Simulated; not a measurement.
# Mg, B3LYP5: a self-consistent calculation at fixed positions

Program: an electronic-structure code (development build), plane waves with its own PAW datasets. The system is an isolated atom, molecule or cluster in a periodic box.

## Input

Lengths are in Å, energies in eV and positions fractional. Keys for the starting density, mixing and convergence are left out.

```yaml
crystal:
  lattice:
    - [8.409761, 0.0, 0.0]
    - [0.0, 8.409761, 0.0]
    - [0.0, 0.0, 8.409761]
  atoms:
    - { symbol: Mg, position: [0.5, 0.5, 0.5], spin: 1.0 }
kpoints:
  mp_grid: { grid: [1, 1, 1], shift: [0, 0, 0] }
magnetization:
  spin_polarized: true
scf:
  occupations: { method: fermi_dirac }
hamiltonian:
  pseudopotentials: { kind: paw }
  xc: b3lyp5
basis:
  ecutwfc: 420
total_charge: 1
```

## Result

- Free energy: -1920.0802 eV per cell, -1920.0802 eV per atom (its zero depends on the PAW datasets)
- Energy extrapolated to zero smearing: -1920.0802 eV per cell
- Valence electrons: 9
- k-points at the start of the run: 1
- Spin: collinear
- Total spin moment of the cell: about 1.0 μB

Electrons near each atom are the smooth valence density's integral over a sphere (radii in Å: Mg 1.40). The spheres may overlap, only waves up to 11 Å⁻¹ are summed, and the values aren't ionic charges. The spin moments are the program's own, from other spheres that don't overlap.

| Atom | Electrons | Spin moment, μB |
|---|---|---|
| Mg 1 | 8.43 | 1.00 |

Long-wave Fourier components of the smooth valence density, as its integral over the cell times exp(-iG·r), in electrons:

| h k l | d, Å | Re | Im |
|---|---|---|---|
| 0 0 1 | 8.410 | -8.65 | 0.00 |
| 0 1 0 | 8.410 | -8.65 | 0.00 |
| 1 0 0 | 8.410 | -8.65 | 0.00 |
| 0 1 1 | 5.947 | 8.35 | 0.00 |
| 0 1 -1 | 5.947 | 8.35 | 0.00 |
| 1 0 1 | 5.947 | 8.35 | 0.00 |
| 1 0 -1 | 5.947 | 8.35 | 0.00 |
| 1 1 0 | 5.947 | 8.35 | 0.00 |
| 1 -1 0 | 5.947 | 8.35 | 0.00 |
| 1 1 1 | 4.855 | -8.07 | 0.00 |
| 1 1 -1 | 4.855 | -8.07 | 0.00 |
| 1 -1 1 | 4.855 | -8.07 | 0.00 |
| 1 -1 -1 | 4.855 | -8.07 | 0.00 |
| 0 0 2 | 4.205 | 7.84 | 0.00 |

This state isn't known to be the ground state.
